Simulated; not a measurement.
# Mn6Ge2C2, PBE: a self-consistent calculation at fixed positions

Program: an electronic-structure code (development build), plane waves with its own PAW datasets. The cell is a crystal's, with a point defect. It was generated, and needn't be a real material.

## Input

Lengths are in Å, energies in eV and positions fractional. Keys for the starting density, mixing and convergence are left out.

```yaml
crystal:
  lattice:
    - [0.009474, 5.204549, -0.009392]
    - [5.212803, 0.009474, -0.015007]
    - [2.622391, 2.614054, -3.923856]
  atoms:
    - { symbol: Mn, position: [0.750563, 0.24802, 0.513477] }
    - { symbol: Ge, position: [0.270297, 0.766573, 0.495143] }
    - { symbol: Mn, position: [0.686739, 0.204315, 0.008825] }
    - { symbol: Mn, position: [0.194852, 0.307967, 0.997915] }
    - { symbol: Mn, position: [0.288991, 0.813392, 0.002005] }
    - { symbol: Mn, position: [0.800315, 0.691592, 0.990064] }
    - { symbol: C, position: [0.006624, 0.002896, 0.002616] }
    - { symbol: C, position: [0.490535, 0.491875, 0.99992] }
    - { symbol: Mn, position: [0.254356, 0.258321, 0.492946] }
    - { symbol: Ge, position: [0.7373, 0.765849, 0.481395] }
kpoints:
  mp_grid: { grid: [4, 4, 5], shift: [0.5, 0.0, 0.5] }
magnetization:
  spin_polarized: false
scf:
  occupations: { method: fermi_dirac }
  lower_state_search: "off"
hamiltonian:
  pseudopotentials: { kind: paw }
  xc: pbe
basis:
  ecutwfc: 420
```

## Result

- Free energy: -32481.3355 eV per cell, -3248.1335 eV per atom (its zero depends on the PAW datasets)
- Energy extrapolated to zero smearing: -32481.1478 eV per cell
- Valence electrons: 126
- k-points at the start of the run: 40
- Spin: not polarised

Electrons near each atom are the smooth valence density's integral over a sphere (radii in Å: Mn 1.40, Ge 1.40, C 1.06). The spheres may overlap, only waves up to 11 Å⁻¹ are summed, and the values aren't ionic charges.

| Atom | Electrons |
|---|---|
| Mn 1 | 14.82 |
| Ge 2 | 13.47 |
| Mn 3 | 15.63 |
| Mn 4 | 15.67 |
| Mn 5 | 15.58 |
| Mn 6 | 15.34 |
| C 7 | 4.47 |
| C 8 | 4.45 |
| Mn 9 | 15.22 |
| Ge 10 | 13.73 |

Long-wave Fourier components of the smooth valence density, as its integral over the cell times exp(-iG·r), in electrons:

| h k l | d, Å | Re | Im |
|---|---|---|---|
| 0 1 1 | 4.349 | -1.29 | 0.69 |
| 1 0 1 | 4.340 | 2.19 | 0.00 |
| 0 1 0 | 4.327 | 1.28 | -2.84 |
| 1 0 0 | 4.326 | -2.40 | -0.78 |
| 0 0 1 | 3.912 | 7.91 | -1.10 |
| 1 1 1 | 3.690 | 1.11 | 2.24 |
| 1 -1 0 | 3.676 | 0.10 | -0.26 |
| 1 1 2 | 2.693 | 0.63 | -7.66 |
| 1 -1 -1 | 2.681 | -0.43 | -3.81 |
| 1 -1 1 | 2.677 | 0.39 | -5.41 |
| 1 1 0 | 2.675 | -0.19 | -0.91 |
| 0 2 1 | 2.606 | 11.9 | -1.70 |
| 2 0 1 | 2.602 | 9.48 | -3.38 |
| 0 1 2 | 2.338 | -3.67 | -2.27 |

This state isn't known to be the ground state.
